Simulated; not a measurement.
# Tl3Y, r2SCAN: a self-consistent calculation at fixed positions

Program: an electronic-structure code (development build), plane waves with its own PAW datasets. The cell is strained, with displaced atoms. It was generated, and needn't be a real material.

## Input

Lengths are in Å, energies in eV and positions fractional. Keys for the starting density, mixing and convergence are left out.

```yaml
crystal:
  lattice:
    - [4.523389, -0.009743, -0.03479]
    - [-0.009743, 4.574701, 0.051288]
    - [-0.03479, 0.051288, 4.56564]
  atoms:
    - { symbol: Tl, position: [0.01722, 0.500545, 0.481907] }
    - { symbol: Tl, position: [0.567575, 0.885684, 0.464696] }
    - { symbol: Tl, position: [0.477685, 0.433991, 0.936768] }
    - { symbol: "Y", position: [0.007223, 0.029956, 0.032981] }
kpoints:
  mp_grid: { grid: [4, 4, 4], shift: [0.0, 0.0, 0.5] }
magnetization:
  spin_polarized: false
scf:
  occupations: { method: fermi_dirac }
  lower_state_search: "off"
hamiltonian:
  pseudopotentials: { kind: paw }
  xc: r2scan
basis:
  ecutwfc: 500
```

## Result

- Free energy: -38235.3956 eV per cell, -9558.8489 eV per atom (its zero depends on the PAW datasets)
- Energy extrapolated to zero smearing: -38235.3687 eV per cell
- Valence electrons: 50
- k-points at the start of the run: 32
- Spin: not polarised

Electrons near each atom are the smooth valence density's integral over a sphere (radii in Å: Tl 1.40, Y 1.40). The spheres may overlap, only waves up to 11 Å⁻¹ are summed, and the values aren't ionic charges.

| Atom | Electrons |
|---|---|
| Tl 1 | 11.53 |
| Tl 2 | 11.52 |
| Tl 3 | 11.49 |
| Y 4 | 8.96 |

Long-wave Fourier components of the smooth valence density, as the integral over the cell of the density times exp(-iG·r), in electrons:

| h k l | d, Å | Re | Im |
|---|---|---|---|
| 0 1 0 | 4.574 | -3.76 | 1.01 |
| 0 0 1 | 4.564 | -2.67 | -1.09 |
| 1 0 0 | 4.523 | -1.17 | 1.24 |
| 0 1 1 | 3.268 | 3.09 | -13.0 |
| 1 0 -1 | 3.237 | -3.05 | -0.02 |
| 1 -1 0 | 3.223 | 2.17 | 6.37 |
| 1 1 0 | 3.210 | -2.81 | 1.30 |
| 0 1 -1 | 3.195 | -1.04 | -4.40 |
| 1 0 1 | 3.189 | -1.15 | -6.70 |
| 1 -1 -1 | 2.666 | 16.0 | -9.38 |
| 1 1 1 | 2.631 | 18.4 | 5.87 |
| 1 1 -1 | 2.619 | 21.7 | -0.08 |
| 1 -1 1 | 2.600 | 19.4 | -4.14 |
| 0 2 0 | 2.287 | 12.0 | 6.97 |

This state isn't known to be the ground state.
